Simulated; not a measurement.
# Fe2Si4Er4, LDA: a self-consistent calculation at fixed positions

Program: an electronic-structure code (development build), plane waves with its own PAW datasets. The cell is strained, with displaced atoms. It was generated, and needn't be a real material.

## Input

Lengths are in Å, energies in eV and positions fractional. Keys for the starting density, mixing and convergence are left out.

```yaml
crystal:
  lattice:
    - [-0.029744, 4.037053, 0.028505]
    - [5.216215, -2.056077, -0.12665]
    - [-0.30869, 1.961982, -8.322546]
  atoms:
    - { symbol: Fe, position: [0.31241, 0.922455, 0.367435] }
    - { symbol: Fe, position: [0.723289, 0.068368, 0.625726] }
    - { symbol: Si, position: [0.362786, 0.295705, 0.575621] }
    - { symbol: Si, position: [0.638705, 0.71781, 0.442142] }
    - { symbol: Si, position: [0.511162, 0.874649, 0.875006] }
    - { symbol: Si, position: [0.510489, 0.13912, 0.120664] }
    - { symbol: Er, position: [6.0e-06, 0.677213, 0.680746] }
    - { symbol: Er, position: [0.017093, 0.316031, 0.335755] }
    - { symbol: Er, position: [0.195367, 0.272758, 0.879283] }
    - { symbol: Er, position: [0.800449, 0.751346, 0.105299] }
kpoints:
  mp_grid: { grid: [5, 4, 2], shift: [0.5, 0.5, 0.0] }
magnetization:
  spin_polarized: false
scf:
  occupations: { method: fermi_dirac }
  lower_state_search: "off"
hamiltonian:
  pseudopotentials: { kind: paw }
  xc: lda
basis:
  ecutwfc: 420
```

## Result

- Free energy: -58728.1593 eV per cell, -5872.8159 eV per atom (its zero depends on the PAW datasets)
- Energy extrapolated to zero smearing: -58727.0750 eV per cell
- Valence electrons: 136
- k-points at the start of the run: 20
- Spin: not polarised

Electrons near each atom are the smooth valence density's integral over a sphere (radii in Å: Fe 1.40, Si 1.40, Er 1.40). The spheres may overlap, only waves up to 11 Å⁻¹ are summed, and the values aren't ionic charges.

| Atom | Electrons |
|---|---|
| Fe 1 | 15.97 |
| Fe 2 | 16.09 |
| Si 3 | 3.75 |
| Si 4 | 3.75 |
| Si 5 | 3.66 |
| Si 6 | 3.57 |
| Er 7 | 20.24 |
| Er 8 | 20.21 |
| Er 9 | 20.22 |
| Er 10 | 20.16 |

Long-wave Fourier components of the smooth valence density, as its integral over the cell times exp(-iG·r), in electrons:

| h k l | d, Å | Re | Im |
|---|---|---|---|
| 0 0 1 | 8.341 | -10.4 | 2.49 |
| 0 1 0 | 5.202 | 9.61 | 0.49 |
| 0 1 -1 | 4.441 | -11.0 | 5.23 |
| 0 1 1 | 4.387 | -5.44 | -0.60 |
| 0 0 2 | 4.170 | -12.8 | 2.12 |
| 1 -1 0 | 3.695 | 1.69 | 6.27 |
| 1 -1 1 | 3.682 | 39.2 | -1.78 |
| 1 0 0 | 3.667 | 30.4 | -0.59 |
| 1 0 1 | 3.640 | -0.83 | 4.63 |
| 0 1 -2 | 3.276 | -32.6 | 3.12 |
| 0 1 2 | 3.232 | 43.6 | -2.27 |
| 1 -1 -1 | 3.139 | 30.1 | -2.51 |
| 1 0 -1 | 3.132 | -4.03 | -2.18 |
| 1 -1 2 | 3.116 | -6.72 | -0.21 |

This state isn't known to be the ground state.
